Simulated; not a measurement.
# As11Ag3, PBE: a self-consistent calculation at fixed positions

Program: an electronic-structure code (development build), plane waves with its own PAW datasets. The cell is a known structure type with other elements put in, then strained and with its atoms displaced. It was generated, and needn't be a real material.

## Input

Lengths are in Å, energies in eV and positions fractional. Keys for the starting density, mixing and convergence are left out.

```yaml
crystal:
  lattice:
    - [6.885872, 4.113179, -0.060915]
    - [6.679045, -3.757317, 0.030574]
    - [3.341771, 0.157451, -6.302021]
  atoms:
    - { symbol: As, position: [0.759963, 0.190948, 0.54493] }
    - { symbol: As, position: [0.243276, 0.745935, 0.5111] }
    - { symbol: As, position: [0.401068, 0.933582, 0.278089] }
    - { symbol: As, position: [0.916628, 0.424127, 0.22545] }
    - { symbol: Ag, position: [0.700261, 0.683532, 0.014258] }
    - { symbol: As, position: [0.144486, 0.179499, 0.038901] }
    - { symbol: As, position: [0.630954, 0.195233, 0.256998] }
    - { symbol: As, position: [0.225472, 0.605219, 0.238108] }
    - { symbol: Ag, position: [0.426765, 0.383789, 0.783711] }
    - { symbol: Ag, position: [0.019108, 0.00483, 0.983086] }
    - { symbol: As, position: [0.39829, 0.064695, 0.565781] }
    - { symbol: As, position: [0.116094, 0.38059, 0.523128] }
    - { symbol: As, position: [0.480722, 0.506839, 0.040447] }
    - { symbol: As, position: [0.926033, 0.915633, 0.696119] }
kpoints:
  mp_grid: { grid: [3, 3, 3], shift: [0.0, 0.5, 0.0] }
magnetization:
  spin_polarized: false
scf:
  occupations: { method: fermi_dirac }
  lower_state_search: "off"
hamiltonian:
  pseudopotentials: { kind: paw }
  xc: pbe
basis:
  ecutwfc: 420
```

## Result

- Free energy: -76180.9718 eV per cell, -5441.4980 eV per atom (its zero depends on the PAW datasets)
- Energy extrapolated to zero smearing: -76180.9379 eV per cell
- Valence electrons: 222
- k-points at the start of the run: 14
- Spin: not polarised

Electrons near each atom are the smooth valence density's integral over a sphere (radii in Å: As 1.40, Ag 1.40). The spheres may overlap, only waves up to 11 Å⁻¹ are summed, and the values aren't ionic charges.

| Atom | Electrons |
|---|---|
| As 1 | 14.55 |
| As 2 | 14.44 |
| As 3 | 14.24 |
| As 4 | 14.17 |
| Ag 5 | 18.10 |
| As 6 | 14.30 |
| As 7 | 14.14 |
| As 8 | 14.92 |
| Ag 9 | 18.03 |
| Ag 10 | 18.12 |
| As 11 | 14.01 |
| As 12 | 14.09 |
| As 13 | 14.93 |
| As 14 | 14.62 |

Long-wave Fourier components of the smooth valence density, as its integral over the cell times exp(-iG·r), in electrons:

| h k l | d, Å | Re | Im |
|---|---|---|---|
| 1 0 0 | 6.680 | -2.37 | -21.3 |
| 0 1 0 | 6.465 | 2.63 | -19.9 |
| 0 0 1 | 6.293 | 7.47 | -18.3 |
| 1 1 0 | 5.982 | 23.4 | 4.62 |
| 1 1 1 | 5.950 | -18.2 | -13.2 |
| 1 0 1 | 5.402 | 0.08 | 19.4 |
| 0 1 1 | 5.156 | -9.86 | 23.3 |
| 0 1 -1 | 4.058 | -16.7 | -2.15 |
| 1 0 -1 | 4.047 | 4.12 | 11.1 |
| 2 1 1 | 3.962 | -2.67 | -30.5 |
| 1 -1 0 | 3.930 | 7.00 | 3.61 |
| 1 2 1 | 3.777 | -2.33 | -15.0 |
| 2 1 0 | 3.609 | 1.70 | -9.69 |
| 1 1 -1 | 3.578 | 31.6 | -31.9 |

This state isn't known to be the ground state.
